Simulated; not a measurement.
# FeLa6Bi2, a composed functional: a self-consistent calculation at fixed positions

Program: an electronic-structure code (development build), plane waves with its own PAW datasets. The cell is a known structure type with other elements put in, then strained and with its atoms displaced. It was generated, and needn't be a real material.

## Input

Lengths are in Å, energies in eV and positions fractional. Keys for the starting density, mixing and convergence are left out.

```yaml
crystal:
  lattice:
    - [8.634155, 0.008974, 0.001369]
    - [-4.309306, 7.459126, 0.000657]
    - [0.000694, 0.000785, 4.362862]
  atoms:
    - { symbol: Fe, position: [0.998504, 0.996867, 0.480199] }
    - { symbol: La, position: [0.258456, 0.014121, 0.022057] }
    - { symbol: La, position: [0.774939, 0.767839, 0.969417] }
    - { symbol: La, position: [0.985128, 0.22562, 0.004673] }
    - { symbol: La, position: [0.623898, 0.041317, 0.474724] }
    - { symbol: La, position: [0.392339, 0.395912, 0.506929] }
    - { symbol: La, position: [0.997934, 0.595826, 0.531941] }
    - { symbol: Bi, position: [0.33816, 0.660274, 0.990483] }
    - { symbol: Bi, position: [0.671002, 0.347733, 0.030732] }
kpoints:
  mp_grid: { grid: [3, 3, 4], shift: [0.5, 0.0, 0.5] }
magnetization:
  spin_polarized: false
scf:
  occupations: { method: fermi_dirac }
  lower_state_search: "off"
hamiltonian:
  pseudopotentials: { kind: paw }
  xc: { exchange: slater, correlation: lyp }
basis:
  ecutwfc: 420
```

## Result

- Free energy: -64374.6191 eV per cell, -7152.7355 eV per atom (its zero depends on the PAW datasets)
- Energy extrapolated to zero smearing: -64374.4105 eV per cell
- Valence electrons: 112
- k-points at the start of the run: 18
- Spin: not polarised

Electrons near each atom are the smooth valence density's integral over a sphere (radii in Å: Fe 1.40, La 1.40, Bi 1.40). The spheres may overlap, only waves up to 11 Å⁻¹ are summed, and the values aren't ionic charges.

| Atom | Electrons |
|---|---|
| Fe 1 | 15.54 |
| La 2 | 8.28 |
| La 3 | 8.30 |
| La 4 | 8.32 |
| La 5 | 8.24 |
| La 6 | 8.21 |
| La 7 | 8.20 |
| Bi 8 | 12.99 |
| Bi 9 | 13.10 |

Long-wave Fourier components of the smooth valence density, as its integral over the cell times exp(-iG·r), in electrons:

| h k l | d, Å | Re | Im |
|---|---|---|---|
| 1 0 0 | 7.481 | 7.33 | 2.09 |
| 1 -1 0 | 7.467 | 7.12 | -1.04 |
| 0 1 0 | 7.464 | 5.89 | -2.82 |
| 0 0 1 | 4.363 | 8.11 | -2.45 |
| 2 -1 0 | 4.317 | 21.3 | -1.95 |
| 1 1 0 | 4.315 | 22.5 | 3.70 |
| 1 -2 0 | 4.307 | 20.7 | 0.06 |
| 1 0 1 | 3.769 | -12.5 | 0.57 |
| 1 0 -1 | 3.768 | -14.8 | -0.58 |
| 1 -1 1 | 3.767 | -13.4 | 0.51 |
| 0 1 1 | 3.767 | -17.0 | -2.16 |
| 1 -1 -1 | 3.767 | -9.97 | 0.32 |
| 0 1 -1 | 3.766 | -9.05 | 4.77 |
| 2 0 0 | 3.740 | 4.56 | 4.17 |

This state isn't known to be the ground state.
